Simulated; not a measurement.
# Ni2La3N3B2, a composed functional: a self-consistent calculation at fixed positions

Program: an electronic-structure code (development build), plane waves with its own PAW datasets. The cell is strained, with displaced atoms. It was generated, and needn't be a real material.

## Input

Lengths are in Å, energies in eV and positions fractional. Keys for the starting density, mixing and convergence are left out.

```yaml
crystal:
  lattice:
    - [-0.012598, 3.725585, -0.011359]
    - [3.833395, -0.012598, -0.025952]
    - [1.982307, 1.887968, -10.576953]
  atoms:
    - { symbol: Ni, position: [0.266963, 0.780913, 0.488211] }
    - { symbol: Ni, position: [0.719102, 0.243975, 0.510229] }
    - { symbol: La, position: [0.613665, 0.653796, 0.752162] }
    - { symbol: La, position: [0.35459, 0.420872, 0.241082] }
    - { symbol: "N", position: [0.090093, 0.162259, 0.731704] }
    - { symbol: "N", position: [0.868624, 0.877442, 0.262308] }
    - { symbol: "N", position: [0.499723, 0.492478, 0.005667] }
    - { symbol: La, position: [0.066171, 0.01194, 0.980239] }
    - { symbol: B, position: [0.218643, 0.193358, 0.558754] }
    - { symbol: B, position: [0.791047, 0.78657, 0.442309] }
kpoints:
  mp_grid: { grid: [5, 5, 2], shift: [0.0, 0.0, 0.0] }
magnetization:
  spin_polarized: false
scf:
  occupations: { method: fermi_dirac }
  lower_state_search: "off"
hamiltonian:
  pseudopotentials: { kind: paw }
  xc: { exchange: r2scan, correlation: pbe }
basis:
  ecutwfc: 500
```

## Result

- Free energy: -31956.9787 eV per cell, -3195.6979 eV per atom (its zero depends on the PAW datasets)
- Energy extrapolated to zero smearing: -31956.9256 eV per cell
- Valence electrons: 90
- k-points at the start of the run: 26
- Spin: not polarised

Electrons near each atom are the smooth valence density's integral over a sphere (radii in Å: Ni 1.38, La 1.40, N 1.02, B 1.15). The spheres may overlap, only waves up to 11 Å⁻¹ are summed, and the values aren't ionic charges.

| Atom | Electrons |
|---|---|
| Ni 1 | 18.41 |
| Ni 2 | 18.37 |
| La 3 | 8.24 |
| La 4 | 8.20 |
| N 5 | 4.77 |
| N 6 | 4.73 |
| N 7 | 4.79 |
| La 8 | 8.24 |
| B 9 | 3.17 |
| B 10 | 3.05 |

Long-wave Fourier components of the smooth valence density, as its integral over the cell times exp(-iG·r), in electrons:

| h k l | d, Å | Re | Im |
|---|---|---|---|
| 0 0 1 | 10.557 | -25.8 | 0.90 |
| 0 0 2 | 5.279 | 23.7 | 0.85 |
| 0 1 1 | 3.780 | -1.52 | 1.35 |
| 0 1 0 | 3.762 | 2.93 | 0.47 |
| 1 0 1 | 3.673 | 0.43 | -1.62 |
| 1 0 0 | 3.665 | -4.09 | -2.33 |
| 0 0 3 | 3.519 | -20.4 | 1.13 |
| 0 1 2 | 3.386 | -0.27 | 0.11 |
| 0 1 -1 | 3.347 | -6.74 | -1.62 |
| 1 0 2 | 3.301 | -1.67 | -0.70 |
| 1 0 -1 | 3.284 | 5.90 | -2.31 |
| 0 1 3 | 2.858 | 5.66 | 0.59 |
| 0 1 -2 | 2.819 | 11.0 | -3.01 |
| 1 0 3 | 2.802 | 3.45 | 0.44 |

This state isn't known to be the ground state.
